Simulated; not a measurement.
# CaTl3, r2SCAN: a self-consistent calculation at fixed positions

Program: an electronic-structure code (development build), plane waves with its own PAW datasets. The cell matches entry 5910146 of the Crystallography Open Database, at 0.995 times its volume per atom.

## Input

Lengths are in Å, energies in eV and positions fractional. Keys for the starting density, mixing and convergence are left out.

```yaml
crystal:
  lattice:
    - [4.78639132, 0.0, 0.0]
    - [0.0, 4.78639132, 0.0]
    - [0.0, 0.0, 4.78639132]
  atoms:
    - { symbol: Ca, position: [0.0, 0.0, 0.0] }
    - { symbol: Tl, position: [0.0, 0.5, 0.5] }
    - { symbol: Tl, position: [0.5, 0.0, 0.5] }
    - { symbol: Tl, position: [0.5, 0.5, 0.0] }
kpoints:
  mp_grid: { grid: [4, 4, 4], shift: [0.5, 0.5, 0.5] }
magnetization:
  spin_polarized: false
scf:
  occupations: { method: fermi_dirac }
  lower_state_search: "off"
hamiltonian:
  pseudopotentials: { kind: paw }
  xc: r2scan
basis:
  ecutwfc: 500
```

## Result

- Free energy: -36198.4305 eV per cell, -9049.6076 eV per atom (its zero depends on the PAW datasets)
- Energy extrapolated to zero smearing: -36198.3790 eV per cell
- Valence electrons: 49
- k-points at the start of the run: 4
- Spin: not polarised

Electrons near each atom are the smooth valence density's integral over a sphere (radii in Å: Ca 1.40, Tl 1.40). The spheres may overlap, only waves up to 11 Å⁻¹ are summed, and the values aren't ionic charges.

| Atom | Electrons |
|---|---|
| Ca 1 | 8.39 |
| Tl 2 | 11.31 |
| Tl 3 | 11.31 |
| Tl 4 | 11.31 |

Long-wave Fourier components of the smooth valence density, as its integral over the cell times exp(-iG·r), in electrons:

| h k l | d, Å | Re | Im |
|---|---|---|---|
| 0 0 1 | 4.786 | -2.38 | 0.00 |
| 0 1 0 | 4.786 | -2.38 | 0.00 |
| 1 0 0 | 4.786 | -2.38 | 0.00 |
| 0 1 1 | 3.385 | -1.77 | 0.00 |
| 0 1 -1 | 3.385 | -1.77 | 0.00 |
| 1 0 1 | 3.385 | -1.77 | 0.00 |
| 1 0 -1 | 3.385 | -1.77 | 0.00 |
| 1 1 0 | 3.385 | -1.77 | 0.00 |
| 1 -1 0 | 3.385 | -1.77 | 0.00 |
| 1 1 1 | 2.763 | 24.0 | 0.00 |
| 1 1 -1 | 2.763 | 24.0 | 0.00 |
| 1 -1 1 | 2.763 | 24.0 | 0.00 |
| 1 -1 -1 | 2.763 | 24.0 | 0.00 |
| 0 0 2 | 2.393 | 20.0 | 0.00 |

This state isn't known to be the ground state.
